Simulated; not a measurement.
# RbScS2, a composed functional: a self-consistent calculation at fixed positions

Program: an electronic-structure code (development build), plane waves with its own PAW datasets. The cell is a slab in vacuum. It was generated, and needn't be a real material.

## Input

Lengths are in Å, energies in eV and positions fractional. Keys for the starting density, mixing and convergence are left out.

```yaml
crystal:
  lattice:
    - [3.927345, 0.0, 0.0]
    - [2.037062, 3.453728, 0.0]
    - [0.0, 0.0, 18.871123]
  atoms:
    - { symbol: Rb, position: [0.864056, 0.977268, 0.068431] }
    - { symbol: Sc, position: [0.283192, 0.337533, 0.288862] }
    - { symbol: S, position: [0.023059, 0.041936, 0.355159] }
    - { symbol: S, position: [0.652596, 0.608332, 0.184929] }
kpoints:
  mp_grid: { grid: [5, 5, 1], shift: [0.0, 0.0, 0.0] }
magnetization:
  spin_polarized: false
scf:
  occupations: { method: fermi_dirac }
  lower_state_search: "off"
hamiltonian:
  pseudopotentials: { kind: paw }
  xc: { exchange: rpbe, correlation: pbe }
basis:
  ecutwfc: 420
```

## Result

- Free energy: -7229.9774 eV per cell, -1807.4944 eV per atom (its zero depends on the PAW datasets)
- Energy extrapolated to zero smearing: -7229.9595 eV per cell
- Valence electrons: 32
- k-points at the start of the run: 13
- Spin: not polarised

Electrons near each atom are the smooth valence density's integral over a sphere (radii in Å: Rb 1.40, Sc 1.40, S 1.32). The spheres may overlap, only waves up to 11 Å⁻¹ are summed, and the values aren't ionic charges.

| Atom | Electrons |
|---|---|
| Rb 1 | 7.50 |
| Sc 2 | 9.39 |
| S 3 | 5.36 |
| S 4 | 5.24 |

Long-wave Fourier components of the smooth valence density, as its integral over the cell times exp(-iG·r), in electrons:

| h k l | d, Å | Re | Im |
|---|---|---|---|
| 0 0 1 | 18.871 | 3.95 | -24.3 |
| 0 0 2 | 9.436 | -8.98 | -0.16 |
| 0 0 3 | 6.290 | 7.77 | -0.41 |
| 0 0 4 | 4.718 | -0.56 | -10.6 |
| 0 0 5 | 3.774 | -6.03 | -1.60 |
| 0 1 0 | 3.454 | 1.86 | -3.99 |
| 1 1 0 | 3.445 | 0.48 | 4.15 |
| 0 1 1 | 3.397 | -1.91 | 4.72 |
| 0 1 -1 | 3.397 | 6.49 | 2.06 |
| 1 1 1 | 3.389 | 3.89 | 3.61 |
| 1 1 -1 | 3.389 | -0.48 | 0.49 |
| 1 0 0 | 3.383 | 3.12 | -0.86 |
| 1 0 1 | 3.330 | -2.39 | 5.42 |
| 1 0 -1 | 3.330 | 3.49 | 6.96 |

This state isn't known to be the ground state.
